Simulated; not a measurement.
# Zn6In3La2, a composed functional: a self-consistent calculation at fixed positions

Program: an electronic-structure code (development build), plane waves with its own PAW datasets. The cell is a known structure type with other elements put in, at an estimated volume. It was generated, and needn't be a real material.

## Input

Lengths are in Å, energies in eV and positions fractional. Keys for the starting density, mixing and convergence are left out.

```yaml
crystal:
  lattice:
    - [8.003078, 0.0, 0.0]
    - [-4.001539, 6.930872, 0.0]
    - [0.0, 0.0, 4.308008]
  atoms:
    - { symbol: Zn, position: [0.188, 0.0, 0.0] }
    - { symbol: Zn, position: [0.812, 0.812, 0.0] }
    - { symbol: Zn, position: [0.0, 0.188, 0.0] }
    - { symbol: In, position: [0.3775, 0.0, 0.5] }
    - { symbol: In, position: [0.6225, 0.6225, 0.5] }
    - { symbol: In, position: [0.0, 0.3775, 0.5] }
    - { symbol: La, position: [0.3333, 0.6667, 0.0] }
    - { symbol: La, position: [0.6667, 0.3333, 0.0] }
    - { symbol: Zn, position: [0.7089, 0.0, 0.5] }
    - { symbol: Zn, position: [0.2911, 0.2911, 0.5] }
    - { symbol: Zn, position: [0.0, 0.7089, 0.5] }
kpoints:
  mp_grid: { grid: [3, 3, 4], shift: [0.0, 0.0, 0.0] }
magnetization:
  spin_polarized: false
scf:
  occupations: { method: fermi_dirac }
  lower_state_search: "off"
hamiltonian:
  pseudopotentials: { kind: paw }
  xc: { exchange: { b88: 0.7, rpw86: 0.3 }, correlation: pbesol }
basis:
  ecutwfc: 420
```

## Result

- Free energy: -49537.2902 eV per cell, -4503.3900 eV per atom (its zero depends on the PAW datasets)
- Energy extrapolated to zero smearing: -49537.1957 eV per cell
- Valence electrons: 133
- k-points at the start of the run: 12
- Spin: not polarised

Electrons near each atom are the smooth valence density's integral over a sphere (radii in Å: Zn 1.40, In 1.40, La 1.40). The spheres may overlap, only waves up to 11 Å⁻¹ are summed, and the values aren't ionic charges.

| Atom | Electrons |
|---|---|
| Zn 1 | 11.32 |
| Zn 2 | 11.32 |
| Zn 3 | 11.32 |
| In 4 | 11.74 |
| In 5 | 11.74 |
| In 6 | 11.74 |
| La 7 | 8.22 |
| La 8 | 8.22 |
| Zn 9 | 11.22 |
| Zn 10 | 11.22 |
| Zn 11 | 11.22 |

Long-wave Fourier components of the smooth valence density, as its integral over the cell times exp(-iG·r), in electrons:

| h k l | d, Å | Re | Im |
|---|---|---|---|
| 0 1 0 | 6.931 | 11.1 | 0.00 |
| 1 0 0 | 6.931 | 11.1 | 0.00 |
| 1 -1 0 | 6.931 | 11.1 | 0.00 |
| 0 0 1 | 4.308 | -16.5 | 0.00 |
| 1 1 0 | 4.002 | -14.2 | -10.1 |
| 1 -2 0 | 4.002 | -14.2 | -10.1 |
| 2 -1 0 | 4.002 | -14.2 | 10.1 |
| 0 1 1 | 3.659 | 10.4 | 0.00 |
| 0 1 -1 | 3.659 | 10.4 | 0.00 |
| 1 0 1 | 3.659 | 10.4 | 0.00 |
| 1 0 -1 | 3.659 | 10.4 | 0.00 |
| 1 -1 1 | 3.659 | 10.4 | 0.00 |
| 1 -1 -1 | 3.659 | 10.4 | 0.00 |
| 0 2 0 | 3.465 | -6.44 | 0.00 |

This state isn't known to be the ground state.
